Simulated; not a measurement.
# LiCs2Ge6Ga, a composed functional: a self-consistent calculation at fixed positions

Program: an electronic-structure code (development build), plane waves with its own PAW datasets. The cell is a slab in vacuum. It was generated, and needn't be a real material.

## Input

Lengths are in Å, energies in eV and positions fractional. Keys for the starting density, mixing and convergence are left out.

```yaml
crystal:
  lattice:
    - [6.382112, 0.0, 0.0]
    - [-0.025303, 5.443666, 0.0]
    - [0.0, 0.0, 22.07140929]
  atoms:
    - { symbol: Li, position: [0.404871, 0.51427, 0.6148864] }
    - { symbol: Cs, position: [0.452509, 0.267684, 0.43643858] }
    - { symbol: Cs, position: [0.934393, 0.740887, 0.52658666] }
    - { symbol: Ge, position: [0.169825, 0.76041, 0.38511361] }
    - { symbol: Ge, position: [0.428316, 0.773062, 0.54117778] }
    - { symbol: Ge, position: [0.753941, 0.756588, 0.38690972] }
    - { symbol: Ge, position: [0.954556, 0.243648, 0.41998431] }
    - { symbol: Ge, position: [0.214371, 0.249019, 0.57983327] }
    - { symbol: Ge, position: [0.621882, 0.25407, 0.57514497] }
    - { symbol: Ga, position: [0.399223, 0.009597, 0.61284238] }
kpoints:
  mp_grid: { grid: [3, 4, 1], shift: [0.5, 0.0, 0.0] }
magnetization:
  spin_polarized: false
scf:
  occupations: { method: fermi_dirac }
hamiltonian:
  pseudopotentials: { kind: paw }
  xc: { exchange: b88, correlation: lyp }
efield:
  axis: 3
  dipole_correction: true
  amplitude: -0.135
basis:
  ecutwfc: 420
```

## Result

- Free energy: -41197.2944 eV per cell, -4119.7294 eV per atom (its zero depends on the PAW datasets)
- Energy extrapolated to zero smearing: -41197.1788 eV per cell
- Valence electrons: 118
- k-points at the start of the run: 7
- Spin: not polarised

Electrons near each atom are the smooth valence density's integral over a sphere (radii in Å: Li 1.40, Cs 1.40, Ge 1.40, Ga 1.40). The spheres may overlap, only waves up to 11 Å⁻¹ are summed, and the values aren't ionic charges.

| Atom | Electrons |
|---|---|
| Li 1 | 3.72 |
| Cs 2 | 6.76 |
| Cs 3 | 6.77 |
| Ge 4 | 12.61 |
| Ge 5 | 13.20 |
| Ge 6 | 12.63 |
| Ge 7 | 12.61 |
| Ge 8 | 13.56 |
| Ge 9 | 13.20 |
| Ga 10 | 13.40 |

Long-wave Fourier components of the smooth valence density, as its integral over the cell times exp(-iG·r), in electrons:

| h k l | d, Å | Re | Im |
|---|---|---|---|
| 0 0 1 | 22.071 | -99.8 | 0.04 |
| 0 0 2 | 11.036 | 53.6 | -3.01 |
| 0 0 3 | 7.357 | 0.00 | 9.54 |
| 1 0 0 | 6.382 | -11.0 | -11.7 |
| 1 0 1 | 6.131 | 20.0 | -10.3 |
| 1 0 -1 | 6.131 | -0.41 | 29.2 |
| 1 0 2 | 5.525 | -23.0 | 27.5 |
| 1 0 -2 | 5.525 | 9.45 | -35.4 |
| 0 0 4 | 5.518 | -40.2 | -17.4 |
| 0 1 0 | 5.444 | 11.3 | -0.75 |
| 0 1 1 | 5.285 | 6.75 | 7.51 |
| 0 1 -1 | 5.285 | -24.1 | -3.03 |
| 0 1 2 | 4.882 | -19.6 | -12.9 |
| 0 1 -2 | 4.882 | 24.3 | 3.08 |

This state isn't known to be the ground state.
